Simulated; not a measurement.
# Na12F12O12Mo4, LDA: a self-consistent calculation at fixed positions

Program: an electronic-structure code (development build), plane waves with its own PAW datasets. The cell is a slab in vacuum. It was generated, and needn't be a real material.

## Input

Lengths are in Å, energies in eV and positions fractional. Keys for the starting density, mixing and convergence are left out.

```yaml
crystal:
  lattice:
    - [5.528651, 0.0, 0.0]
    - [0.111341, -5.692613, 0.0]
    - [0.0, 0.0, 28.681075]
  atoms:
    - { symbol: Na, position: [0.027791, 0.488444, 0.052921] }
    - { symbol: Na, position: [0.535313, 0.938443, 0.188686] }
    - { symbol: Na, position: [0.035991, 0.375295, 0.327593] }
    - { symbol: Na, position: [0.531554, 0.834089, 0.464851] }
    - { symbol: F, position: [0.392683, 0.084305, 0.120611] }
    - { symbol: F, position: [0.888422, 0.516747, 0.258465] }
    - { symbol: F, position: [0.390918, 0.977912, 0.393495] }
    - { symbol: F, position: [0.886535, 0.431975, 0.535698] }
    - { symbol: F, position: [0.311641, 0.727251, 0.015244] }
    - { symbol: F, position: [0.80897, 0.177927, 0.150671] }
    - { symbol: F, position: [0.300814, 0.620143, 0.291843] }
    - { symbol: F, position: [0.798214, 0.078747, 0.425696] }
    - { symbol: F, position: [0.933196, 0.869361, 0.055194] }
    - { symbol: F, position: [0.431456, 0.321662, 0.194026] }
    - { symbol: F, position: [0.927287, 0.774993, 0.330093] }
    - { symbol: F, position: [0.428886, 0.228815, 0.472321] }
    - { symbol: O, position: [0.223687, 0.177267, 0.008085] }
    - { symbol: O, position: [0.727274, 0.624931, 0.146857] }
    - { symbol: O, position: [0.218164, 0.088639, 0.285577] }
    - { symbol: O, position: [0.712618, 0.533216, 0.420868] }
    - { symbol: O, position: [0.257483, 0.548773, 0.117707] }
    - { symbol: O, position: [0.761133, 0.987739, 0.258535] }
    - { symbol: O, position: [0.263087, 0.444611, 0.394642] }
    - { symbol: O, position: [0.761029, 0.8858, 0.534778] }
    - { symbol: O, position: [0.643013, 0.392817, 0.070753] }
    - { symbol: O, position: [0.138623, 0.812647, 0.208532] }
    - { symbol: O, position: [0.639563, 0.279219, 0.344258] }
    - { symbol: O, position: [0.147306, 0.729053, 0.485276] }
    - { symbol: Mo, position: [0.541274, 0.406671, 0.126527] }
    - { symbol: Mo, position: [0.0395, 0.864208, 0.264903] }
    - { symbol: Mo, position: [0.541015, 0.306672, 0.402368] }
    - { symbol: Mo, position: [0.03908, 0.768312, 0.543045] }
    - { symbol: Na, position: [0.539105, 0.96605, 0.052889] }
    - { symbol: Na, position: [0.031251, 0.421216, 0.193553] }
    - { symbol: Na, position: [0.538725, 0.872065, 0.328055] }
    - { symbol: Na, position: [0.038186, 0.316905, 0.468469] }
    - { symbol: Na, position: [0.031765, 0.890154, 0.12809] }
    - { symbol: Na, position: [0.551764, 0.359999, 0.270431] }
    - { symbol: Na, position: [0.020819, 0.795446, 0.405925] }
    - { symbol: Na, position: [0.545251, 0.252817, 0.544962] }
kpoints:
  mp_grid: { grid: [3, 3, 1], shift: [0.5, 0.0, 0.0] }
magnetization:
  spin_polarized: false
scf:
  occupations: { method: fermi_dirac, width: 0.0176 }
  lower_state_search: "off"
hamiltonian:
  pseudopotentials: { kind: paw }
  xc: lda
basis:
  ecutwfc: 420
```

## Result

- Free energy: -53175.1758 eV per cell, -1329.3794 eV per atom (its zero depends on the PAW datasets)
- Energy extrapolated to zero smearing: -53175.1510 eV per cell
- Valence electrons: 320
- k-points at the start of the run: 5
- Spin: not polarised

Electrons near each atom are the smooth valence density's integral over a sphere (radii in Å: Na 1.40, F 0.96, O 0.95, Mo 1.40). The spheres may overlap, only waves up to 11 Å⁻¹ are summed, and the values aren't ionic charges.

| Atom | Electrons |
|---|---|
| Na 1 | 8.42 |
| Na 2 | 8.46 |
| Na 3 | 8.51 |
| Na 4 | 8.46 |
| F 5 | 6.73 |
| F 6 | 6.72 |
| F 7 | 6.72 |
| F 8 | 6.67 |
| F 9 | 6.47 |
| F 10 | 6.73 |
| F 11 | 6.72 |
| F 12 | 6.75 |
| F 13 | 6.58 |
| F 14 | 6.72 |
| F 15 | 6.74 |
| F 16 | 6.71 |
| O 17 | 5.10 |
| O 18 | 5.76 |
| O 19 | 5.75 |
| O 20 | 5.79 |
| O 21 | 5.70 |
| O 22 | 5.80 |
| O 23 | 5.75 |
| O 24 | 5.75 |
| O 25 | 5.74 |
| O 26 | 5.74 |
| O 27 | 5.72 |
| O 28 | 5.67 |
| Mo 29 | 14.54 |
| Mo 30 | 14.58 |
| Mo 31 | 14.54 |
| Mo 32 | 13.62 |
| Na 33 | 8.43 |
| Na 34 | 8.53 |
| Na 35 | 8.53 |
| Na 36 | 8.44 |
| Na 37 | 8.57 |
| Na 38 | 8.63 |
| Na 39 | 8.54 |
| Na 40 | 8.34 |

Long-wave Fourier components of the smooth valence density, as its integral over the cell times exp(-iG·r), in electrons:

| h k l | d, Å | Re | Im |
|---|---|---|---|
| 0 0 1 | 28.681 | -41.3 | -175 |
| 0 0 2 | 14.341 | 24.4 | -12.9 |
| 0 0 3 | 9.560 | -28.9 | -35.5 |
| 0 0 4 | 7.170 | 10.9 | -22.7 |
| 0 0 5 | 5.736 | -16.8 | -2.37 |
| 0 1 0 | 5.693 | -1.44 | 1.00 |
| 0 1 1 | 5.584 | -3.84 | 3.59 |
| 0 1 -1 | 5.584 | 1.42 | -0.54 |
| 1 0 0 | 5.528 | 0.35 | 3.15 |
| 1 0 1 | 5.428 | -4.94 | -9.11 |
| 1 0 -1 | 5.428 | -7.35 | -16.9 |
| 0 1 2 | 5.291 | 3.46 | 4.33 |
| 0 1 -2 | 5.291 | -0.76 | -4.63 |
| 1 0 2 | 5.158 | 0.14 | -4.15 |

This state isn't known to be the ground state.
